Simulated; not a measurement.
# HoBaTb2O5, PBE +U: a self-consistent calculation at fixed positions

Program: an electronic-structure code (development build), plane waves with its own PAW datasets. The cell is a known structure type with other elements put in, at an estimated volume. It was generated, and needn't be a real material.

## Input

Lengths are in Å, energies in eV and positions fractional. Keys for the starting density, mixing and convergence are left out.

```yaml
crystal:
  lattice:
    - [4.28844345, 0.0, 0.0]
    - [0.0, 4.27289406, 0.0]
    - [0.0, 0.0, 8.24570034]
  atoms:
    - { symbol: Ho, position: [0.0, 0.0, 0.5] }
    - { symbol: Ba, position: [0.0, 0.0, 0.0] }
    - { symbol: Tb, position: [0.5, 0.5, 0.26421] }
    - { symbol: Tb, position: [0.5, 0.5, 0.73579] }
    - { symbol: O, position: [0.5, 0.5, 0.0] }
    - { symbol: O, position: [0.5, 0.0, 0.3143] }
    - { symbol: O, position: [0.5, 0.0, 0.6857] }
    - { symbol: O, position: [0.0, 0.5, 0.3129] }
    - { symbol: O, position: [0.0, 0.5, 0.6871] }
kpoints:
  mp_grid: { grid: [4, 4, 3], shift: [0.5, 0.5, 0.5] }
magnetization:
  spin_polarized: true
scf:
  occupations: { method: fermi_dirac }
hamiltonian:
  pseudopotentials: { kind: paw }
  xc: pbe
  hubbard:
    projectors: all-electron-ortho-atomic
    sites: [{ species: Tb, l: f, u_eff: 3.16 }]
basis:
  ecutwfc: 420
```

## Result

- Free energy: -40007.2787 eV per cell, -4445.2532 eV per atom (its zero depends on the PAW datasets)
- Energy extrapolated to zero smearing: -40007.1959 eV per cell
- Valence electrons: 99
- k-points at the start of the run: 24 (the crystal's symmetry wasn't imposed)
- Spin: collinear
- Total spin moment of the cell: about 15.4 μB

Electrons near each atom are the smooth valence density's integral over a sphere (radii in Å: Ho 1.40, Ba 1.40, Tb 1.40, O 0.95). The spheres may overlap, only waves up to 11 Å⁻¹ are summed, and the values aren't ionic charges. The spin moments are the program's own, from other spheres that don't overlap.

| Atom | Electrons | Spin moment, μB |
|---|---|---|
| Ho 1 | 18.81 | 3.38 |
| Ba 2 | 7.32 | -0.01 |
| Tb 3 | 17.18 | 5.81 |
| Tb 4 | 17.18 | 5.81 |
| O 5 | 5.67 | -0.02 |
| O 6 | 5.69 | 0.00 |
| O 7 | 5.69 | 0.00 |
| O 8 | 5.69 | 0.00 |
| O 9 | 5.69 | 0.00 |

Long-wave Fourier components of the smooth valence density, as its integral over the cell times exp(-iG·r), in electrons:

| h k l | d, Å | Re | Im |
|---|---|---|---|
| 0 0 1 | 8.246 | -17.5 | 0.00 |
| 1 0 0 | 4.288 | -12.2 | 0.00 |
| 0 1 0 | 4.273 | -12.1 | 0.00 |
| 0 0 2 | 4.123 | -15.9 | 0.00 |
| 1 0 1 | 3.805 | -13.4 | 0.00 |
| 1 0 -1 | 3.805 | -13.4 | 0.00 |
| 0 1 1 | 3.794 | -13.6 | 0.00 |
| 0 1 -1 | 3.794 | -13.6 | 0.00 |
| 1 1 0 | 3.027 | 26.6 | 0.00 |
| 1 -1 0 | 3.027 | 26.6 | 0.00 |
| 1 0 2 | 2.972 | 34.9 | 0.00 |
| 1 0 -2 | 2.972 | 34.9 | 0.00 |
| 0 1 2 | 2.967 | 35.1 | 0.00 |
| 0 1 -2 | 2.967 | 35.1 | 0.00 |

This state isn't known to be the ground state. An open f shell has many self-consistent states, and a run often ends in a higher one.
